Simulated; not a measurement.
# Re, LDA: a self-consistent calculation at fixed positions

Program: an electronic-structure code (development build), plane waves with its own PAW datasets. The system is an isolated atom, molecule or cluster in a periodic box.

## Input

Lengths are in Å, energies in eV and positions fractional. Keys for the starting density, mixing and convergence are left out.

```yaml
crystal:
  lattice:
    - [10.438332, 0.0, 0.0]
    - [0.0, 10.316889, 0.0]
    - [0.0, 0.0, 11.885054]
  atoms:
    - { symbol: Re, position: [0.417332, 0.740169, 0.581982] }
kpoints:
  mp_grid: { grid: [1, 1, 1], shift: [0.0, 0.0, 0.0] }
magnetization:
  spin_polarized: false
scf:
  occupations: { method: fermi_dirac, width: 0.026 }
  lower_state_search: "off"
hamiltonian:
  pseudopotentials: { kind: paw }
  xc: lda
basis:
  ecutwfc: 420
```

## Result

- Free energy: -10594.9221 eV per cell, -10594.9221 eV per atom (its zero depends on the PAW datasets)
- Energy extrapolated to zero smearing: -10594.8320 eV per cell
- Valence electrons: 15
- k-points at the start of the run: 1
- Spin: not polarised

Electrons near each atom are the smooth valence density's integral over a sphere (radii in Å: Re 1.40). The spheres may overlap, only waves up to 11 Å⁻¹ are summed, and the values aren't ionic charges.

| Atom | Electrons |
|---|---|
| Re 1 | 12.88 |

Long-wave Fourier components of the smooth valence density, as its integral over the cell times exp(-iG·r), in electrons:

| h k l | d, Å | Re | Im |
|---|---|---|---|
| 0 0 1 | 11.885 | -12.4 | 7.04 |
| 1 0 0 | 10.438 | -12.2 | -7.00 |
| 0 1 0 | 10.317 | -0.87 | 14.1 |
| 1 0 1 | 7.843 | 13.5 | 0.06 |
| 1 0 -1 | 7.843 | 6.89 | 11.6 |
| 0 1 1 | 7.791 | -5.89 | -12.1 |
| 0 1 -1 | 7.791 | 7.34 | -11.3 |
| 1 1 0 | 7.338 | 7.29 | -11.1 |
| 1 -1 0 | 7.338 | -5.87 | 11.9 |
| 1 1 1 | 6.244 | -0.84 | 12.7 |
| 1 1 -1 | 6.244 | -11.3 | 5.81 |
| 1 -1 1 | 6.244 | -0.73 | -12.7 |
| 1 -1 -1 | 6.244 | 10.5 | -7.16 |
| 0 0 2 | 5.942 | 6.44 | -10.7 |

This state isn't known to be the ground state.
